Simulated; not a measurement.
# SiF4, a composed functional: a self-consistent calculation at fixed positions

Program: an electronic-structure code (development build), plane waves with its own PAW datasets. The cell is strained, with displaced atoms. It was generated, and needn't be a real material.

## Input

Lengths are in Å, energies in eV and positions fractional. Keys for the starting density, mixing and convergence are left out.

```yaml
crystal:
  lattice:
    - [-2.715543, 2.70034, 2.718138]
    - [2.726912, -2.693842, 2.72301]
    - [2.731486, 2.709785, -2.711641]
  atoms:
    - { symbol: Si, position: [0.011767, 0.009129, 0.995547] }
    - { symbol: F, position: [0.339584, 0.324777, 0.33901] }
    - { symbol: F, position: [0.660523, 0.998396, 0.008059] }
    - { symbol: F, position: [0.991768, 0.00816, 0.659439] }
    - { symbol: F, position: [0.003471, 0.652919, 0.975921] }
kpoints:
  mp_grid: { grid: [3, 3, 3], shift: [0, 0, 0] }
magnetization:
  spin_polarized: false
scf:
  occupations: { method: fermi_dirac, width: 0.057 }
hamiltonian:
  pseudopotentials: { kind: paw }
  xc: { exchange: pbe, correlation: pbe, exx: { coeff: 0.162 } }
basis:
  ecutwfc: 420
```

## Result

The hybrid ran on the mesh above. Its free energy and density were then corrected to a 5×5×5 mesh, by adding the change that a PBE run showed between the two meshes.

- Free energy: -3873.9942 eV per cell, -774.7988 eV per atom (its zero depends on the PAW datasets)
- Valence electrons: 32
- k-points at the start of the run: 14
- Spin: not polarised

Electrons near each atom are the smooth valence density's integral over a sphere (radii in Å: Si 1.40, F 0.96). The spheres may overlap, only waves up to 11 Å⁻¹ are summed, and the values aren't ionic charges.

| Atom | Electrons |
|---|---|
| Si 1 | 7.90 |
| F 2 | 6.83 |
| F 3 | 6.78 |
| F 4 | 6.83 |
| F 5 | 6.79 |

Long-wave Fourier components of the smooth valence density, as its integral over the cell times exp(-iG·r), in electrons:

| h k l | d, Å | Re | Im |
|---|---|---|---|
| 0 1 0 | 3.861 | 7.32 | -0.75 |
| 0 0 1 | 3.854 | 7.00 | 0.62 |
| 1 0 -1 | 3.845 | 6.95 | -1.50 |
| 1 0 0 | 3.841 | 7.05 | 0.10 |
| 0 1 -1 | 3.832 | 7.28 | 1.32 |
| 1 -1 0 | 3.831 | 6.67 | 0.31 |
| 1 -1 -1 | 2.729 | -10.5 | 0.56 |
| 1 1 -1 | 2.721 | -9.63 | -0.17 |
| 1 -1 1 | 2.705 | -10.5 | -0.11 |
| 0 1 1 | 2.232 | -2.90 | 10.8 |
| 1 1 0 | 2.227 | -2.45 | 11.3 |
| 1 0 -2 | 2.224 | -2.70 | 9.85 |
| 1 -2 0 | 2.222 | -0.71 | 12.9 |
| 1 0 1 | 2.222 | -2.05 | 12.1 |

This state isn't known to be the ground state.
